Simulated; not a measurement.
# Te4Sc4, PBE: a self-consistent calculation at fixed positions

Program: an electronic-structure code (development build), plane waves with its own PAW datasets. The cell is a slab in vacuum. It was generated, and needn't be a real material.

## Input

Lengths are in Å, energies in eV and positions fractional. Keys for the starting density, mixing and convergence are left out.

```yaml
crystal:
  lattice:
    - [6.985084, 0.0, 0.0]
    - [-0.036598, 13.614928, 0.0]
    - [0.0, 0.0, 10.902464]
  atoms:
    - { symbol: Te, position: [0.384345, 0.272293, 0.088301] }
    - { symbol: Te, position: [0.103003, 0.757319, 0.11085] }
    - { symbol: Te, position: [0.765511, 0.98582, 0.08011] }
    - { symbol: Te, position: [0.720493, 0.50607, 0.062697] }
    - { symbol: Sc, position: [0.43143, 0.615942, 0.09417] }
    - { symbol: Sc, position: [0.086111, 0.129189, 0.09517] }
    - { symbol: Sc, position: [0.394274, 0.877193, 0.088655] }
    - { symbol: Sc, position: [0.061053, 0.375651, 0.09146] }
kpoints:
  mp_grid: { grid: [3, 2, 1], shift: [0.0, 0.5, 0.0] }
magnetization:
  spin_polarized: false
scf:
  occupations: { method: fermi_dirac }
  lower_state_search: "off"
hamiltonian:
  pseudopotentials: { kind: paw }
  xc: pbe
basis:
  ecutwfc: 420
```

## Result

- Free energy: -36460.9067 eV per cell, -4557.6133 eV per atom (its zero depends on the PAW datasets)
- Energy extrapolated to zero smearing: -36460.7546 eV per cell
- Valence electrons: 108
- k-points at the start of the run: 3
- Spin: not polarised

Electrons near each atom are the smooth valence density's integral over a sphere (radii in Å: Te 1.40, Sc 1.40). The spheres may overlap, only waves up to 11 Å⁻¹ are summed, and the values aren't ionic charges.

| Atom | Electrons |
|---|---|
| Te 1 | 14.15 |
| Te 2 | 14.14 |
| Te 3 | 14.07 |
| Te 4 | 14.20 |
| Sc 5 | 9.39 |
| Sc 6 | 9.27 |
| Sc 7 | 9.35 |
| Sc 8 | 9.35 |

Long-wave Fourier components of the smooth valence density, as its integral over the cell times exp(-iG·r), in electrons:

| h k l | d, Å | Re | Im |
|---|---|---|---|
| 0 1 0 | 13.615 | -2.00 | 1.44 |
| 0 0 1 | 10.902 | 86.9 | -53.8 |
| 0 1 1 | 8.510 | -0.23 | -0.37 |
| 0 1 -1 | 8.510 | -4.50 | 0.56 |
| 1 0 0 | 6.985 | 0.29 | -7.73 |
| 0 2 0 | 6.808 | 1.13 | 6.77 |
| 1 -1 0 | 6.222 | 8.30 | -0.41 |
| 1 1 0 | 6.208 | 4.43 | -1.33 |
| 1 0 1 | 5.881 | -8.78 | -5.96 |
| 1 0 -1 | 5.881 | 6.94 | -2.25 |
| 0 2 1 | 5.774 | 6.61 | 9.17 |
| 0 2 -1 | 5.774 | 0.22 | 2.09 |
| 0 0 2 | 5.451 | 39.2 | -78.7 |
| 1 -1 1 | 5.404 | 7.78 | -3.25 |

This state isn't known to be the ground state.
